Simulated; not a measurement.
# TmS2Rb, r2SCANh: a self-consistent calculation at fixed positions

Program: an electronic-structure code (development build), plane waves with its own PAW datasets. The cell is strained, with displaced atoms. It was generated, and needn't be a real material.

## Input

Lengths are in Å, energies in eV and positions fractional. Keys for the starting density, mixing and convergence are left out.

```yaml
crystal:
  lattice:
    - [2.016671, 3.409038, -0.029979]
    - [-2.046156, 3.426061, -0.005542]
    - [-2.082604, 1.108855, 7.682198]
  atoms:
    - { symbol: Tm, position: [0.496693, 0.996916, 0.497932], spin: 2.0 }
    - { symbol: S, position: [0.218258, 0.551905, 0.687449] }
    - { symbol: S, position: [0.760192, 0.469677, 0.306068] }
    - { symbol: Rb, position: [0.018997, 0.979895, 0.999852] }
kpoints:
  mp_grid: { grid: [3, 3, 1], shift: [0, 0, 0] }
magnetization:
  spin_polarized: true
scf:
  occupations: { method: methfessel_paxton, width: 0.0775 }
hamiltonian:
  pseudopotentials: { kind: paw }
  xc: r2scanh
basis:
  ecutwfc: 500
```

## Result

The hybrid ran on the mesh above. Its free energy and density were then corrected to a 5×5×3 mesh, by adding the change that an r2SCAN run showed between the two meshes.

- Free energy: -18018.6360 eV per cell, -4504.6590 eV per atom (its zero depends on the PAW datasets)
- Valence electrons: 44
- k-points at the start of the run: 5
- Spin: collinear
- Total spin moment of the cell: about 2.0 μB

Electrons near each atom are the smooth valence density's integral over a sphere (radii in Å: Tm 1.40, S 1.32, Rb 1.40). The spheres may overlap, only waves up to 11 Å⁻¹ are summed, and the values aren't ionic charges. The spin moments are the program's own, from other spheres that don't overlap.

| Atom | Electrons | Spin moment, μB |
|---|---|---|
| Tm 1 | 20.59 | 1.96 |
| S 2 | 5.43 | 0.01 |
| S 3 | 5.42 | 0.01 |
| Rb 4 | 7.49 | 0.00 |

Long-wave Fourier components of the smooth valence density, as its integral over the cell times exp(-iG·r), in electrons:

| h k l | d, Å | Re | Im |
|---|---|---|---|
| 0 0 1 | 7.675 | -17.5 | -0.35 |
| 0 0 2 | 3.838 | 17.3 | 0.24 |
| 0 1 1 | 3.468 | -11.1 | 0.04 |
| 1 0 0 | 3.432 | -10.9 | -0.86 |
| 1 1 0 | 3.385 | -10.9 | -0.63 |
| 0 1 0 | 3.349 | 15.0 | 1.35 |
| 1 0 -1 | 3.345 | 14.9 | -0.74 |
| 1 1 1 | 3.267 | 14.9 | 0.78 |
| 0 1 2 | 3.001 | 24.5 | 1.11 |
| 1 0 1 | 2.957 | 24.1 | 0.45 |
| 1 1 -1 | 2.952 | 24.1 | 0.34 |
| 1 0 -2 | 2.797 | -8.44 | -0.30 |
| 0 1 -1 | 2.782 | -8.39 | 0.12 |
| 1 1 2 | 2.731 | -8.43 | -0.84 |

This state isn't known to be the ground state. A hybrid can settle in a wrong state on a partly filled d or f shell, so these values are doubtful.
